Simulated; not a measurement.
# K4MnAs2, PBE with spin-orbit coupling: a self-consistent calculation at fixed positions

Program: an electronic-structure code (development build), plane waves with its own PAW datasets. The cell is a known structure type with other elements put in, then strained and with its atoms displaced. It was generated, and needn't be a real material.

## Input

Lengths are in Å, energies in eV and positions fractional. Keys for the starting density, mixing and convergence are left out.

```yaml
crystal:
  lattice:
    - [5.715281, 0.045386, 0.001593]
    - [-2.818335, 4.870494, 0.042705]
    - [-2.841998, 1.688446, 9.195592]
  atoms:
    - { symbol: K, position: [0.208891, 0.79665, 0.621567] }
    - { symbol: K, position: [0.796621, 0.206675, 0.373876] }
    - { symbol: K, position: [0.395311, 0.605657, 0.178663] }
    - { symbol: K, position: [0.608657, 0.385676, 0.830614] }
    - { symbol: Mn, position: [0.99302, 0.998177, 0.999129] }
    - { symbol: As, position: [0.087684, 0.909538, 0.26911] }
    - { symbol: As, position: [0.89879, 0.080507, 0.732529] }
kpoints:
  mp_grid: { grid: [4, 4, 2], shift: [0.5, 0.0, 0.5] }
magnetization:
  noncollinear: true
  spin_orbit: true
scf:
  occupations: { method: cold, width: 0.1281 }
hamiltonian:
  pseudopotentials: { kind: paw_fr }
  xc: pbe
basis:
  ecutwfc: 420
```

## Result

- Free energy: -19762.1980 eV per cell, -2823.1711 eV per atom (its zero depends on the PAW datasets)
- Energy extrapolated to zero smearing: -19762.1870 eV per cell
- Valence electrons: 81
- k-points at the start of the run: 16
- Spin: spinor wavefunctions, with every site's spin moment under 0.01 μB

Electrons near each atom are the smooth valence density's integral over a sphere (radii in Å: K 1.40, Mn 1.40, As 1.40). The spheres may overlap, only waves up to 11 Å⁻¹ are summed, and the values aren't ionic charges.

| Atom | Electrons |
|---|---|
| K 1 | 7.84 |
| K 2 | 7.84 |
| K 3 | 7.84 |
| K 4 | 7.84 |
| Mn 5 | 14.08 |
| As 6 | 13.99 |
| As 7 | 13.99 |

Long-wave Fourier components of the smooth valence density, as its integral over the cell times exp(-iG·r), in electrons:

| h k l | d, Å | Re | Im |
|---|---|---|---|
| 0 0 1 | 9.181 | 6.99 | -0.30 |
| 1 0 0 | 4.898 | 27.2 | 1.54 |
| 1 -1 -1 | 4.832 | 27.3 | 0.76 |
| 0 1 0 | 4.802 | 28.1 | 0.52 |
| 1 0 -1 | 4.661 | 15.1 | 1.46 |
| 0 1 1 | 4.636 | 14.1 | 0.43 |
| 1 -1 0 | 4.605 | 14.7 | 0.49 |
| 0 0 2 | 4.590 | -19.5 | 0.86 |
| 1 0 1 | 4.047 | -9.01 | 0.46 |
| 1 -1 -2 | 4.009 | -7.90 | -0.50 |
| 0 1 -1 | 3.955 | -8.01 | -1.24 |
| 0 1 2 | 3.690 | 12.6 | -0.34 |
| 1 0 -2 | 3.673 | 13.0 | -0.74 |
| 1 -1 1 | 3.646 | 12.7 | -0.38 |

A later search on this cell and these settings reached a state 310 meV per atom lower, so the state above isn't the ground state.
